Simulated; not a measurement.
# Ta4Ge8, RPBE: a self-consistent calculation at fixed positions

Program: an electronic-structure code (development build), plane waves with its own PAW datasets. The cell is a slab in vacuum. It was generated, and needn't be a real material.

## Input

Lengths are in Å, energies in eV and positions fractional. Keys for the starting density, mixing and convergence are left out.

```yaml
crystal:
  lattice:
    - [8.814374, 0.0, 0.0]
    - [2.194961, 9.646585, 0.0]
    - [0.0, 0.0, 19.23048087]
  atoms:
    - { symbol: Ta, position: [0.262538, 0.302113, 0.47715728] }
    - { symbol: Ta, position: [0.946634, 0.742164, 0.44970696] }
    - { symbol: Ta, position: [0.510066, 0.310585, 0.54689305] }
    - { symbol: Ta, position: [0.395941, 0.764401, 0.44200663] }
    - { symbol: Ge, position: [0.933495, 0.010221, 0.47253346] }
    - { symbol: Ge, position: [0.269367, 0.028272, 0.45936403] }
    - { symbol: Ge, position: [0.882493, 0.593233, 0.54489859] }
    - { symbol: Ge, position: [0.499011, 0.590679, 0.55799337] }
    - { symbol: Ge, position: [0.619997, 0.902955, 0.49388807] }
    - { symbol: Ge, position: [0.556071, 0.152319, 0.44206921] }
    - { symbol: Ge, position: [0.169963, 0.749056, 0.53214464] }
    - { symbol: Ge, position: [0.750601, 0.348141, 0.46122578] }
kpoints:
  mp_grid: { grid: [2, 2, 1], shift: [0.5, 0.5, 0.0] }
magnetization:
  spin_polarized: false
scf:
  occupations: { method: fermi_dirac }
  lower_state_search: "off"
hamiltonian:
  pseudopotentials: { kind: paw }
  xc: rpbe
efield:
  axis: 3
  dipole_correction: true
basis:
  ecutwfc: 420
```

## Result

- Free energy: -74166.6009 eV per cell, -6180.5501 eV per atom (its zero depends on the PAW datasets)
- Energy extrapolated to zero smearing: -74166.3560 eV per cell
- Valence electrons: 164
- k-points at the start of the run: 2
- Spin: not polarised

Electrons near each atom are the smooth valence density's integral over a sphere (radii in Å: Ta 1.40, Ge 1.40). The spheres may overlap, only waves up to 11 Å⁻¹ are summed, and the values aren't ionic charges.

| Atom | Electrons |
|---|---|
| Ta 1 | 10.96 |
| Ta 2 | 11.06 |
| Ta 3 | 11.15 |
| Ta 4 | 10.90 |
| Ge 5 | 12.55 |
| Ge 6 | 12.77 |
| Ge 7 | 12.64 |
| Ge 8 | 12.61 |
| Ge 9 | 12.65 |
| Ge 10 | 12.90 |
| Ge 11 | 12.80 |
| Ge 12 | 12.48 |

Long-wave Fourier components of the smooth valence density, as its integral over the cell times exp(-iG·r), in electrons:

| h k l | d, Å | Re | Im |
|---|---|---|---|
| 0 0 1 | 19.230 | -156 | -9.69 |
| 0 1 0 | 9.647 | 7.20 | 12.0 |
| 0 0 2 | 9.615 | 133 | 17.7 |
| 0 1 1 | 8.623 | -12.6 | -26.1 |
| 0 1 -1 | 8.623 | -2.63 | 3.74 |
| 1 0 0 | 8.595 | -19.5 | 2.04 |
| 1 0 1 | 7.847 | 17.1 | -2.87 |
| 1 0 -1 | 7.847 | 18.2 | -1.17 |
| 1 1 0 | 7.268 | 8.38 | 12.0 |
| 0 1 2 | 6.810 | 18.5 | 36.5 |
| 0 1 -2 | 6.810 | -0.97 | -18.4 |
| 1 1 1 | 6.798 | -7.69 | -8.93 |
| 1 1 -1 | 6.798 | -7.26 | -14.2 |
| 0 0 3 | 6.410 | -101 | -22.9 |

This state isn't known to be the ground state.
